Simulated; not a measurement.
# B2V2, r2SCAN: a self-consistent calculation at fixed positions

Program: an electronic-structure code (development build), plane waves with its own PAW datasets. The cell matches entry 2310100 of the Crystallography Open Database, at 0.995 times its volume per atom.

## Input

Lengths are in Å, energies in eV and positions fractional. Keys for the starting density, mixing and convergence are left out.

```yaml
crystal:
  lattice:
    - [1.54763937, 4.0787786, 0.0]
    - [1.54763937, -4.0787786, 0.0]
    - [0.0, 0.0, -2.9754615]
  atoms:
    - { symbol: B, position: [0.44, 0.56, 0.75] }
    - { symbol: B, position: [0.56, 0.44, 0.25] }
    - { symbol: V, position: [0.146, 0.854, 0.75] }
    - { symbol: V, position: [0.854, 0.146, 0.25] }
kpoints:
  mp_grid: { grid: [6, 6, 6], shift: [0.0, 0.0, 0.5] }
magnetization:
  spin_polarized: false
scf:
  occupations: { method: fermi_dirac }
  lower_state_search: "off"
hamiltonian:
  pseudopotentials: { kind: paw }
  xc: r2scan
basis:
  ecutwfc: 500
```

## Result

- Free energy: -6150.8463 eV per cell, -1537.7116 eV per atom (its zero depends on the PAW datasets)
- Energy extrapolated to zero smearing: -6150.8243 eV per cell
- Valence electrons: 32
- k-points at the start of the run: 39
- Spin: not polarised

Electrons near each atom are the smooth valence density's integral over a sphere (radii in Å: B 1.15, V 1.40). The spheres may overlap, only waves up to 11 Å⁻¹ are summed, and the values aren't ionic charges.

| Atom | Electrons |
|---|---|
| B 1 | 3.34 |
| B 2 | 3.34 |
| V 3 | 12.69 |
| V 4 | 12.69 |

Long-wave Fourier components of the smooth valence density, as its integral over the cell times exp(-iG·r), in electrons:

| h k l | d, Å | Re | Im |
|---|---|---|---|
| 1 -1 0 | 4.079 | -2.35 | 0.00 |
| 0 1 0 | 2.894 | 7.41 | 0.00 |
| 1 0 0 | 2.894 | 7.41 | 0.00 |
| 1 -1 1 | 2.404 | 12.0 | 0.00 |
| 1 -1 -1 | 2.404 | -12.0 | 0.00 |
| 0 1 1 | 2.075 | -9.74 | 0.00 |
| 0 1 -1 | 2.075 | 9.74 | 0.00 |
| 1 0 1 | 2.075 | 9.74 | 0.00 |
| 1 0 -1 | 2.075 | -9.74 | 0.00 |
| 1 -2 0 | 2.043 | -11.1 | 0.00 |
| 2 -1 0 | 2.043 | -11.1 | 0.00 |
| 2 -2 0 | 2.039 | -9.86 | 0.00 |
| 1 -2 1 | 1.684 | 3.77 | 0.00 |
| 1 -2 -1 | 1.684 | -3.77 | 0.00 |

This state isn't known to be the ground state.
